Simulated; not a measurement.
# V2Mg2O6, RPBE: a self-consistent calculation at fixed positions

Program: an electronic-structure code (development build), plane waves with its own PAW datasets. The cell is a slab in vacuum. It was generated, and needn't be a real material.

## Input

Lengths are in Å, energies in eV and positions fractional. Keys for the starting density, mixing and convergence are left out.

```yaml
crystal:
  lattice:
    - [5.240999, 0.0, 0.0]
    - [0.022159, 5.28886, 0.0]
    - [0.0, 0.0, 20.20418605]
  atoms:
    - { symbol: V, position: [0.002605, 0.584627, 0.50536516], spin: 2.0 }
    - { symbol: V, position: [0.007514, 0.098017, 0.5792951], spin: 2.0 }
    - { symbol: Mg, position: [0.510873, 0.589656, 0.57134836], spin: 0.0 }
    - { symbol: Mg, position: [0.507886, 0.090993, 0.50930773], spin: 0.0 }
    - { symbol: O, position: [0.753459, 0.835863, 0.54240492], spin: 0.0 }
    - { symbol: O, position: [0.244705, 0.343851, 0.5419106], spin: 0.0 }
    - { symbol: O, position: [0.23971, 0.846822, 0.54143067], spin: 0.0 }
    - { symbol: O, position: [0.759549, 0.347497, 0.54278006], spin: 0.0 }
    - { symbol: O, position: [0.502533, 0.084695, 0.42092326], spin: 0.0 }
    - { symbol: O, position: [0.002897, 0.586016, 0.4207049], spin: 0.0 }
kpoints:
  mp_grid: { grid: [4, 4, 1], shift: [0.0, 0.5, 0.0] }
magnetization:
  spin_polarized: true
scf:
  occupations: { method: fermi_dirac, width: 0.0228 }
hamiltonian:
  pseudopotentials: { kind: paw }
  xc: rpbe
efield:
  axis: 3
  dipole_correction: true
basis:
  ecutwfc: 420
```

## Result

- Free energy: -13103.9930 eV per cell, -1310.3993 eV per atom (its zero depends on the PAW datasets)
- Energy extrapolated to zero smearing: -13103.9835 eV per cell
- Valence electrons: 82
- k-points at the start of the run: 8
- Spin: collinear
- Total spin moment of the cell: about 1.9 μB

Electrons near each atom are the smooth valence density's integral over a sphere (radii in Å: V 1.40, Mg 1.40, O 0.95). The spheres may overlap, only waves up to 11 Å⁻¹ are summed, and the values aren't ionic charges. The spin moments are the program's own, from other spheres that don't overlap.

| Atom | Electrons | Spin moment, μB |
|---|---|---|
| V 1 | 13.36 | 0.49 |
| V 2 | 12.51 | 1.65 |
| Mg 3 | 9.82 | 0.00 |
| Mg 4 | 10.32 | 0.00 |
| O 5 | 5.78 | -0.01 |
| O 6 | 5.79 | -0.03 |
| O 7 | 5.76 | -0.04 |
| O 8 | 5.81 | -0.02 |
| O 9 | 5.36 | -0.92 |
| O 10 | 5.49 | -0.10 |

Long-wave Fourier components of the smooth valence density, as the integral over the cell of the density times exp(-iG·r), in electrons:

| h k l | d, Å | Re | Im |
|---|---|---|---|
| 0 0 1 | 20.204 | -76.3 | 11.7 |
| 0 0 2 | 10.102 | 61.0 | -21.5 |
| 0 0 3 | 6.735 | -40.1 | 28.0 |
| 0 1 0 | 5.289 | -0.52 | -0.72 |
| 1 0 0 | 5.241 | 5.56 | 0.32 |
| 0 1 1 | 5.117 | 2.05 | 1.55 |
| 0 1 -1 | 5.117 | -0.20 | -0.80 |
| 1 0 1 | 5.073 | -5.02 | 1.42 |
| 1 0 -1 | 5.073 | -4.84 | -2.04 |
| 0 0 4 | 5.051 | 18.8 | -31.0 |
| 0 1 2 | 4.686 | -3.70 | -1.31 |
| 0 1 -2 | 4.686 | -0.13 | 2.28 |
| 1 0 2 | 4.652 | 3.50 | -2.39 |
| 1 0 -2 | 4.652 | 3.13 | 2.95 |

This state isn't known to be the ground state.
